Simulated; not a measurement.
# Gd6Ge10, PBE: a self-consistent calculation at fixed positions

Program: an electronic-structure code (development build), plane waves with its own PAW datasets. The cell is strained, with displaced atoms. It was generated, and needn't be a real material.

## Input

Lengths are in Å, energies in eV and positions fractional. Keys for the starting density, mixing and convergence are left out.

```yaml
crystal:
  lattice:
    - [-5.836828, 0.029869, -0.007076]
    - [2.926845, -0.033311, 6.86448]
    - [2.873606, 8.765892, -0.019598]
  atoms:
    - { symbol: Gd, position: [0.005654, 0.006588, 0.991202] }
    - { symbol: Gd, position: [0.245338, 0.49811, 0.492475] }
    - { symbol: Gd, position: [0.570966, 0.511286, 0.169786] }
    - { symbol: Gd, position: [0.953962, 0.507464, 0.83359] }
    - { symbol: Gd, position: [0.350506, 0.013317, 0.652091] }
    - { symbol: Gd, position: [0.667181, 0.022592, 0.33445] }
    - { symbol: Ge, position: [0.423085, 0.876026, 0.990929] }
    - { symbol: Ge, position: [0.703256, 0.389078, 0.505786] }
    - { symbol: Ge, position: [0.931021, 0.313769, 0.132233] }
    - { symbol: Ge, position: [0.395822, 0.309379, 0.872511] }
    - { symbol: Ge, position: [0.750615, 0.79874, 0.641076] }
    - { symbol: Ge, position: [0.026338, 0.803774, 0.373262] }
    - { symbol: Ge, position: [0.197963, 0.673228, 0.194637] }
    - { symbol: Ge, position: [0.46445, 0.652323, 0.843572] }
    - { symbol: Ge, position: [0.905331, 0.185911, 0.669544] }
    - { symbol: Ge, position: [0.244634, 0.172619, 0.324645] }
kpoints:
  mp_grid: { grid: [4, 3, 2], shift: [0.0, 0.5, 0.5] }
magnetization:
  spin_polarized: false
scf:
  occupations: { method: fermi_dirac }
  lower_state_search: "off"
hamiltonian:
  pseudopotentials: { kind: paw }
  xc: pbe
basis:
  ecutwfc: 420
```

## Result

- Free energy: -98911.4065 eV per cell, -6181.9629 eV per atom (its zero depends on the PAW datasets)
- Energy extrapolated to zero smearing: -98908.9114 eV per cell
- Valence electrons: 248
- k-points at the start of the run: 12
- Spin: not polarised

Electrons near each atom are the smooth valence density's integral over a sphere (radii in Å: Gd 1.40, Ge 1.40). The spheres may overlap, only waves up to 11 Å⁻¹ are summed, and the values aren't ionic charges.

| Atom | Electrons |
|---|---|
| Gd 1 | 15.87 |
| Gd 2 | 15.91 |
| Gd 3 | 15.90 |
| Gd 4 | 15.93 |
| Gd 5 | 15.89 |
| Gd 6 | 15.91 |
| Ge 7 | 13.00 |
| Ge 8 | 13.05 |
| Ge 9 | 13.01 |
| Ge 10 | 12.98 |
| Ge 11 | 12.87 |
| Ge 12 | 13.00 |
| Ge 13 | 13.08 |
| Ge 14 | 13.17 |
| Ge 15 | 13.13 |
| Ge 16 | 13.07 |

Long-wave Fourier components of the smooth valence density, as its integral over the cell times exp(-iG·r), in electrons:

| h k l | d, Å | Re | Im |
|---|---|---|---|
| 0 0 1 | 8.780 | -1.71 | -0.70 |
| 0 1 0 | 6.861 | -4.80 | -2.51 |
| 0 1 -1 | 5.420 | -5.59 | 7.14 |
| 0 1 1 | 5.392 | -4.61 | 7.22 |
| 1 -1 0 | 5.157 | -2.53 | 9.18 |
| 1 0 0 | 5.143 | 1.64 | -9.42 |
| 1 -1 -1 | 5.124 | 6.64 | 4.65 |
| 1 0 -1 | 5.122 | 3.61 | -3.15 |
| 0 0 2 | 4.390 | -5.35 | 5.70 |
| 1 -1 1 | 3.982 | -0.93 | 10.4 |
| 1 0 1 | 3.970 | -8.08 | -14.8 |
| 1 0 -2 | 3.941 | -17.3 | 0.36 |
| 1 -1 -2 | 3.937 | -6.64 | -9.12 |
| 0 1 -2 | 3.707 | 6.01 | 0.48 |

This state isn't known to be the ground state.
